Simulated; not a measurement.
# O8K3As4, PBE: a self-consistent calculation at fixed positions

Program: an electronic-structure code (development build), plane waves with its own PAW datasets. The cell is a crystal's, with a point defect. It was generated, and needn't be a real material.

## Input

Lengths are in Å, energies in eV and positions fractional. Keys for the starting density, mixing and convergence are left out.

```yaml
crystal:
  lattice:
    - [7.059177, 0.050265, 0.028101]
    - [0.052578, 7.381322, 0.065669]
    - [0.021188, 0.047335, 5.351521]
  atoms:
    - { symbol: O, position: [0.258591, 0.074816, 0.220516] }
    - { symbol: O, position: [0.72314, 0.935837, 0.738022] }
    - { symbol: O, position: [0.287515, 0.452431, 0.73762] }
    - { symbol: O, position: [0.714517, 0.547928, 0.26324] }
    - { symbol: K, position: [0.638065, 0.61575, 0.748456] }
    - { symbol: K, position: [0.333784, 0.108064, 0.734988] }
    - { symbol: K, position: [0.641161, 0.904935, 0.24658] }
    - { symbol: O, position: [0.27063, 0.742891, 0.017088] }
    - { symbol: O, position: [0.725656, 0.257741, 0.493102] }
    - { symbol: O, position: [0.757039, 0.237448, 0.993147] }
    - { symbol: O, position: [0.263946, 0.76729, 0.469365] }
    - { symbol: As, position: [0.144085, 0.884511, 0.257179] }
    - { symbol: As, position: [0.847576, 0.145838, 0.762514] }
    - { symbol: As, position: [0.147058, 0.636661, 0.756777] }
    - { symbol: As, position: [0.860016, 0.364154, 0.262424] }
kpoints:
  mp_grid: { grid: [3, 3, 4], shift: [0.0, 0.5, 0.0] }
magnetization:
  spin_polarized: false
scf:
  occupations: { method: fermi_dirac }
  lower_state_search: "off"
hamiltonian:
  pseudopotentials: { kind: paw }
  xc: pbe
basis:
  ecutwfc: 420
```

## Result

- Free energy: -28575.7840 eV per cell, -1905.0523 eV per atom (its zero depends on the PAW datasets)
- Energy extrapolated to zero smearing: -28575.6629 eV per cell
- Valence electrons: 135
- k-points at the start of the run: 19
- Spin: not polarised

Electrons near each atom are the smooth valence density's integral over a sphere (radii in Å: O 0.95, K 1.40, As 1.40). The spheres may overlap, only waves up to 11 Å⁻¹ are summed, and the values aren't ionic charges.

| Atom | Electrons |
|---|---|
| O 1 | 5.76 |
| O 2 | 5.65 |
| O 3 | 5.70 |
| O 4 | 5.71 |
| K 5 | 7.88 |
| K 6 | 7.86 |
| K 7 | 7.86 |
| O 8 | 5.71 |
| O 9 | 5.80 |
| O 10 | 6.02 |
| O 11 | 5.84 |
| As 12 | 15.98 |
| As 13 | 15.96 |
| As 14 | 15.05 |
| As 15 | 15.42 |

Long-wave Fourier components of the smooth valence density, as its integral over the cell times exp(-iG·r), in electrons:

| h k l | d, Å | Re | Im |
|---|---|---|---|
| 0 1 0 | 7.380 | 7.31 | 2.66 |
| 1 0 0 | 7.059 | 13.3 | 5.14 |
| 0 0 1 | 5.351 | -0.88 | 5.49 |
| 1 1 0 | 5.137 | 31.2 | -10.2 |
| 1 -1 0 | 5.065 | -34.2 | -0.21 |
| 0 1 1 | 4.369 | 4.32 | -6.64 |
| 0 1 -1 | 4.296 | -1.63 | 6.49 |
| 1 0 1 | 4.280 | 4.65 | -5.46 |
| 1 0 -1 | 4.248 | -2.28 | 3.88 |
| 1 1 1 | 3.740 | -32.6 | -0.13 |
| 1 -1 -1 | 3.691 | 27.9 | -1.89 |
| 0 2 0 | 3.690 | -5.45 | -5.94 |
| 1 1 -1 | 3.673 | 33.7 | 1.73 |
| 1 -1 1 | 3.667 | -28.1 | 8.71 |

This state isn't known to be the ground state.
